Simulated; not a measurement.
# H8Cl2N4Zn, a composed functional: a self-consistent calculation at fixed positions

Program: an electronic-structure code (development build), plane waves with its own PAW datasets. The cell is disordered. It was generated, and needn't be a real material.

## Input

Lengths are in Å, energies in eV and positions fractional. Keys for the starting density, mixing and convergence are left out.

```yaml
crystal:
  lattice:
    - [5.673275, 0.551142, -0.245171]
    - [0.834004, 5.287139, -0.259413]
    - [-0.187211, 0.598395, 4.86535]
  atoms:
    - { symbol: H, position: [0.483571, 0.6799, 0.365967] }
    - { symbol: H, position: [0.44579, 0.024062, 0.551043] }
    - { symbol: H, position: [0.781088, 0.538777, 0.70343] }
    - { symbol: H, position: [0.272384, 0.932709, 0.894396] }
    - { symbol: Cl, position: [0.677675, 0.23982, 0.332375] }
    - { symbol: Cl, position: [0.476424, 0.387442, 0.798055] }
    - { symbol: "N", position: [0.09938, 0.243603, 0.675503] }
    - { symbol: "N", position: [0.692183, 0.650066, 0.070003] }
    - { symbol: "N", position: [0.943559, 0.025088, 0.992206] }
    - { symbol: "N", position: [0.050442, 0.387287, 0.229986] }
    - { symbol: H, position: [0.300357, 0.169612, 0.057172] }
    - { symbol: H, position: [0.581311, 0.010461, 0.017688] }
    - { symbol: H, position: [0.253265, 0.930525, 0.216863] }
    - { symbol: H, position: [0.33832, 0.668496, 0.082298] }
    - { symbol: Zn, position: [0.046933, 0.772004, 0.550288] }
kpoints:
  mp_grid: { grid: [4, 4, 4], shift: [0.0, 0.0, 0.0] }
magnetization:
  spin_polarized: false
scf:
  occupations: { method: gaussian, width: 0.0191 }
  lower_state_search: "off"
hamiltonian:
  pseudopotentials: { kind: paw }
  xc: { exchange: { b88: 0.59, pbe: 0.41 }, correlation: lyp }
basis:
  ecutwfc: 420
```

## Result

- Free energy: -7127.0753 eV per cell, -475.1384 eV per atom (its zero depends on the PAW datasets)
- Energy extrapolated to zero smearing: -7127.0743 eV per cell
- Valence electrons: 54
- k-points at the start of the run: 36
- Spin: not polarised

Electrons near each atom are the smooth valence density's integral over a sphere (radii in Å: H 0.66, Cl 1.28, N 1.02, Zn 1.40). The spheres may overlap, only waves up to 11 Å⁻¹ are summed, and the values aren't ionic charges.

| Atom | Electrons |
|---|---|
| H 1 | 0.47 |
| H 2 | 0.44 |
| H 3 | 0.44 |
| H 4 | 0.48 |
| Cl 5 | 6.08 |
| Cl 6 | 6.08 |
| N 7 | 4.20 |
| N 8 | 4.21 |
| N 9 | 4.21 |
| N 10 | 4.18 |
| H 11 | 0.47 |
| H 12 | 0.45 |
| H 13 | 0.47 |
| H 14 | 0.46 |
| Zn 15 | 10.68 |

Long-wave Fourier components of the smooth valence density, as its integral over the cell times exp(-iG·r), in electrons:

| h k l | d, Å | Re | Im |
|---|---|---|---|
| 1 0 0 | 5.499 | 9.28 | 0.63 |
| 0 1 0 | 5.166 | -1.82 | -1.73 |
| 0 0 1 | 4.875 | -2.51 | 0.91 |
| 1 1 0 | 4.369 | 6.65 | 4.95 |
| 1 0 -1 | 3.820 | -13.3 | 3.47 |
| 0 1 1 | 3.710 | -1.17 | -3.34 |
| 1 0 1 | 3.498 | -1.82 | 5.27 |
| 0 1 -1 | 3.402 | 1.07 | -4.52 |
| 1 -1 0 | 3.358 | 3.73 | -6.75 |
| 1 1 1 | 3.259 | -5.75 | -5.93 |
| 1 1 -1 | 3.249 | 1.39 | -10.3 |
| 1 -1 -1 | 2.920 | 3.66 | 0.71 |
| 2 0 0 | 2.750 | 10.1 | -9.36 |
| 2 1 0 | 2.738 | 0.43 | 4.49 |

This state isn't known to be the ground state.
